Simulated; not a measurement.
# Bi3SeCuMg2, PBE: a self-consistent calculation at fixed positions

Program: an electronic-structure code (development build), plane waves with its own PAW datasets. The system is an isolated atom, molecule or cluster in a periodic box.

## Input

Lengths are in Å, energies in eV and positions fractional. Keys for the starting density, mixing and convergence are left out.

```yaml
crystal:
  lattice:
    - [16.570587, 0.0, 0.0]
    - [0.0, 16.211356, 0.0]
    - [0.0, 0.0, 16.90972]
  atoms:
    - { symbol: Bi, position: [0.48617354, 0.504945038, 0.341819882] }
    - { symbol: Bi, position: [0.651184441, 0.525673566, 0.497642174] }
    - { symbol: Se, position: [0.473398469, 0.471825408, 0.530779322] }
    - { symbol: Cu, position: [0.533494082, 0.35654502, 0.476715445], spin: 1 }
    - { symbol: Mg, position: [0.348815559, 0.396643831, 0.498450985] }
    - { symbol: Bi, position: [0.386540043, 0.64345498, 0.610741162] }
    - { symbol: Mg, position: [0.509387663, 0.397867514, 0.658180118] }
kpoints:
  mp_grid: { grid: [1, 1, 1], shift: [0.0, 0.0, 0.0] }
magnetization:
  spin_polarized: true
scf:
  occupations: { method: fermi_dirac }
hamiltonian:
  pseudopotentials: { kind: paw }
  xc: pbe
basis:
  ecutwfc: 420
```

## Result

- Free energy: -53121.7067 eV per cell, -7588.8152 eV per atom (its zero depends on the PAW datasets)
- Energy extrapolated to zero smearing: -53121.5767 eV per cell
- Valence electrons: 100
- k-points at the start of the run: 1
- Spin: collinear
- Total spin moment of the cell: about -1.2 μB

Electrons near each atom are the smooth valence density's integral over a sphere (radii in Å: Bi 1.40, Se 1.40, Cu 1.40, Mg 1.40). The spheres may overlap, only waves up to 11 Å⁻¹ are summed, and the values aren't ionic charges. The spin moments are the program's own, from other spheres that don't overlap.

| Atom | Electrons | Spin moment, μB |
|---|---|---|
| Bi 1 | 12.64 | 0.54 |
| Bi 2 | 12.64 | 0.35 |
| Se 3 | 15.03 | -0.03 |
| Cu 4 | 18.18 | 0.03 |
| Mg 5 | 8.80 | -0.06 |
| Bi 6 | 12.65 | -1.28 |
| Mg 7 | 8.76 | -0.09 |

Long-wave Fourier components of the smooth valence density, as its integral over the cell times exp(-iG·r), in electrons:

| h k l | d, Å | Re | Im |
|---|---|---|---|
| 0 0 1 | 16.910 | -83.1 | 5.24 |
| 1 0 0 | 16.571 | -83.5 | -4.97 |
| 0 1 0 | 16.211 | -80.9 | -15.0 |
| 1 0 1 | 11.835 | 73.9 | -0.70 |
| 1 0 -1 | 11.835 | 62.6 | 5.52 |
| 0 1 1 | 11.702 | 63.3 | 13.8 |
| 0 1 -1 | 11.702 | 70.6 | 16.0 |
| 1 1 0 | 11.588 | 71.3 | 17.2 |
| 1 -1 0 | 11.588 | 63.8 | -14.3 |
| 1 1 1 | 9.559 | -57.9 | -10.5 |
| 1 1 -1 | 9.559 | -55.1 | -19.1 |
| 1 -1 1 | 9.559 | -57.9 | 10.8 |
| 1 -1 -1 | 9.559 | -47.9 | 19.7 |
| 0 0 2 | 8.455 | 47.6 | -9.22 |

This state isn't known to be the ground state.
